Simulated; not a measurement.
# K2H2F4, PBE: a self-consistent calculation at fixed positions

Program: an electronic-structure code (development build), plane waves with its own PAW datasets. The cell is strained, with displaced atoms. It was generated, and needn't be a real material.

## Input

Lengths are in Å, energies in eV and positions fractional. Keys for the starting density, mixing and convergence are left out.

```yaml
crystal:
  lattice:
    - [-2.850399, 2.921428, 3.472985]
    - [2.829103, -2.835981, 3.384112]
    - [2.810187, 2.795769, -3.401843]
  atoms:
    - { symbol: K, position: [0.014162, 0.024683, 0.013884] }
    - { symbol: K, position: [0.502493, 0.513477, 0.013249] }
    - { symbol: H, position: [0.502096, 0.002693, 0.514535] }
    - { symbol: H, position: [0.002561, 0.485082, 0.508541] }
    - { symbol: F, position: [0.657297, 0.146197, 0.793291] }
    - { symbol: F, position: [0.149553, 0.375243, 0.516263] }
    - { symbol: F, position: [0.37219, 0.85184, 0.236679] }
    - { symbol: F, position: [0.869621, 0.659626, 0.502747] }
kpoints:
  mp_grid: { grid: [4, 4, 5], shift: [0.0, 0.0, 0.0] }
magnetization:
  spin_polarized: false
scf:
  occupations: { method: fermi_dirac, width: 0.0103 }
  lower_state_search: "off"
hamiltonian:
  pseudopotentials: { kind: paw }
  xc: pbe
basis:
  ecutwfc: 420
```

## Result

- Free energy: -6344.3359 eV per cell, -793.0420 eV per atom (its zero depends on the PAW datasets)
- Energy extrapolated to zero smearing: -6344.3359 eV per cell
- Valence electrons: 48
- k-points at the start of the run: 42
- Spin: not polarised

Electrons near each atom are the smooth valence density's integral over a sphere (radii in Å: K 1.40, H 0.66, F 0.96). The spheres may overlap, only waves up to 11 Å⁻¹ are summed, and the values aren't ionic charges.

| Atom | Electrons |
|---|---|
| K 1 | 8.19 |
| K 2 | 8.27 |
| H 3 | 1.00 |
| H 4 | 0.96 |
| F 5 | 6.84 |
| F 6 | 6.87 |
| F 7 | 6.84 |
| F 8 | 6.79 |

Long-wave Fourier components of the smooth valence density, as its integral over the cell times exp(-iG·r), in electrons:

| h k l | d, Å | Re | Im |
|---|---|---|---|
| 1 0 0 | 4.444 | 0.15 | -0.21 |
| 1 0 -1 | 4.368 | -0.14 | -0.44 |
| 0 1 0 | 4.342 | -0.32 | 0.44 |
| 0 1 -1 | 4.337 | -1.11 | -1.69 |
| 1 -1 0 | 4.043 | 1.49 | 2.20 |
| 0 0 1 | 3.986 | 1.10 | -0.44 |
| 1 1 -1 | 3.428 | 36.0 | -2.10 |
| 1 -1 1 | 2.858 | 6.43 | 0.05 |
| 1 -1 -1 | 2.819 | 6.48 | 1.30 |
| 2 0 -1 | 2.643 | -0.50 | 0.62 |
| 1 1 0 | 2.616 | 0.47 | -0.04 |
| 0 2 -1 | 2.587 | 0.49 | -2.90 |
| 1 1 -2 | 2.582 | -0.95 | 0.46 |
| 2 -1 0 | 2.421 | 14.7 | -1.55 |

This state isn't known to be the ground state.
